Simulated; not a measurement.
# O2, PBE: a self-consistent calculation at fixed positions

Program: an electronic-structure code (development build), plane waves with its own PAW datasets. The system is an isolated atom, molecule or cluster in a periodic box.

## Input

Lengths are in Å, energies in eV and positions fractional. Keys for the starting density, mixing and convergence are left out.

```yaml
crystal:
  lattice:
    - [11.02034, 0.0, 0.0]
    - [0.0, 8.317016, 0.0]
    - [0.0, 0.0, 6.429853]
  atoms:
    - { symbol: O, position: [0.609975, 0.178756, 0.36315] }
    - { symbol: O, position: [0.759041, 0.124648, 0.391725] }
kpoints:
  mp_grid: { grid: [1, 1, 1], shift: [0.0, 0.0, 0.0] }
magnetization:
  spin_polarized: false
scf:
  occupations: { method: fermi_dirac }
  lower_state_search: "off"
hamiltonian:
  pseudopotentials: { kind: paw }
  xc: pbe
basis:
  ecutwfc: 420
```

## Result

- Free energy: -1125.8301 eV per cell, -562.9150 eV per atom (its zero depends on the PAW datasets)
- Energy extrapolated to zero smearing: -1125.6914 eV per cell
- Valence electrons: 12
- k-points at the start of the run: 1
- Spin: not polarised

Electrons near each atom are the smooth valence density's integral over a sphere (radii in Å: O 0.95). The spheres may overlap, only waves up to 11 Å⁻¹ are summed, and the values aren't ionic charges.

| Atom | Electrons |
|---|---|
| O 1 | 5.09 |
| O 2 | 5.09 |

Long-wave Fourier components of the smooth valence density, as its integral over the cell times exp(-iG·r), in electrons:

| h k l | d, Å | Re | Im |
|---|---|---|---|
| 1 0 0 | 11.020 | -4.17 | 9.55 |
| 0 1 0 | 8.317 | 6.50 | -9.16 |
| 1 1 0 | 6.639 | 5.46 | 9.07 |
| 1 -1 0 | 6.639 | -8.74 | 1.83 |
| 0 0 1 | 6.430 | -7.87 | -7.63 |
| 1 0 1 | 5.554 | 8.43 | -3.46 |
| 1 0 -1 | 5.554 | -3.49 | -9.32 |
| 2 0 0 | 5.510 | -4.35 | -4.69 |
| 0 1 1 | 5.087 | -10.3 | 1.90 |
| 0 1 -1 | 5.087 | 1.54 | 10.0 |
| 1 1 1 | 4.619 | 2.14 | -9.20 |
| 1 1 -1 | 4.619 | -9.63 | -2.55 |
| 1 -1 1 | 4.619 | 6.46 | 4.09 |
| 1 -1 -1 | 4.619 | 4.88 | -7.22 |

This state isn't known to be the ground state.
